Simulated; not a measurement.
# Sc4Si8Ir4, revPBE: a self-consistent calculation at fixed positions

Program: an electronic-structure code (development build), plane waves with its own PAW datasets. The cell is a known structure type with other elements put in, then strained and with its atoms displaced. It was generated, and needn't be a real material.

## Input

Lengths are in Å, energies in eV and positions fractional. Keys for the starting density, mixing and convergence are left out.

```yaml
crystal:
  lattice:
    - [6.236194, -0.129416, 0.085126]
    - [-0.082788, 3.950743, 0.003719]
    - [0.128757, 0.008794, 9.447913]
  atoms:
    - { symbol: Sc, position: [0.237667, 0.208403, 0.312679] }
    - { symbol: Sc, position: [0.26722, 0.760702, 0.816217] }
    - { symbol: Sc, position: [0.729317, 0.213185, 0.191043] }
    - { symbol: Sc, position: [0.724559, 0.710921, 0.700532] }
    - { symbol: Si, position: [0.25974, 0.258289, 0.016347] }
    - { symbol: Si, position: [0.276416, 0.768193, 0.52131] }
    - { symbol: Si, position: [0.705926, 0.230111, 0.476875] }
    - { symbol: Si, position: [0.769748, 0.722383, 0.965808] }
    - { symbol: Ir, position: [0.558777, 0.261633, 0.904015] }
    - { symbol: Ir, position: [0.924064, 0.785451, 0.405027] }
    - { symbol: Ir, position: [0.112556, 0.230878, 0.592851] }
    - { symbol: Ir, position: [0.439556, 0.742783, 0.092061] }
    - { symbol: Si, position: [0.961249, 0.277986, 0.845146] }
    - { symbol: Si, position: [0.520955, 0.748722, 0.352442] }
    - { symbol: Si, position: [0.43759, 0.259499, 0.63749] }
    - { symbol: Si, position: [0.034965, 0.728232, 0.153305] }
kpoints:
  mp_grid: { grid: [3, 5, 2], shift: [0.5, 0.5, 0.5] }
magnetization:
  spin_polarized: false
scf:
  occupations: { method: fermi_dirac }
  lower_state_search: "off"
hamiltonian:
  pseudopotentials: { kind: paw }
  xc: revpbe
basis:
  ecutwfc: 420
```

## Result

- Free energy: -61448.2382 eV per cell, -3840.5149 eV per atom (its zero depends on the PAW datasets)
- Energy extrapolated to zero smearing: -61448.1801 eV per cell
- Valence electrons: 144
- k-points at the start of the run: 15
- Spin: not polarised

Electrons near each atom are the smooth valence density's integral over a sphere (radii in Å: Sc 1.40, Si 1.40, Ir 1.40). The spheres may overlap, only waves up to 11 Å⁻¹ are summed, and the values aren't ionic charges.

| Atom | Electrons |
|---|---|
| Sc 1 | 9.91 |
| Sc 2 | 9.88 |
| Sc 3 | 9.81 |
| Sc 4 | 9.85 |
| Si 5 | 4.41 |
| Si 6 | 4.41 |
| Si 7 | 3.88 |
| Si 8 | 4.12 |
| Ir 9 | 16.62 |
| Ir 10 | 16.29 |
| Ir 11 | 16.60 |
| Ir 12 | 16.48 |
| Si 13 | 3.68 |
| Si 14 | 3.90 |
| Si 15 | 4.51 |
| Si 16 | 3.64 |

Long-wave Fourier components of the smooth valence density, as its integral over the cell times exp(-iG·r), in electrons:

| h k l | d, Å | Re | Im |
|---|---|---|---|
| 0 0 1 | 9.445 | 0.32 | 0.50 |
| 1 0 0 | 6.230 | -7.27 | -3.91 |
| 1 0 1 | 5.267 | -31.8 | 0.07 |
| 1 0 -1 | 5.137 | -36.9 | 5.82 |
| 0 0 2 | 4.723 | 1.95 | 2.52 |
| 0 1 0 | 3.948 | 4.48 | 0.01 |
| 1 0 2 | 3.814 | -4.30 | -0.27 |
| 1 0 -2 | 3.715 | 3.48 | -5.11 |
| 0 1 1 | 3.646 | -1.42 | -4.34 |
| 0 1 -1 | 3.639 | -8.41 | 7.16 |
| 1 -1 0 | 3.400 | 8.22 | -2.60 |
| 1 1 0 | 3.274 | 0.15 | -2.19 |
| 1 -1 1 | 3.212 | -20.8 | 2.88 |
| 1 -1 -1 | 3.186 | -25.8 | 0.10 |

This state isn't known to be the ground state.
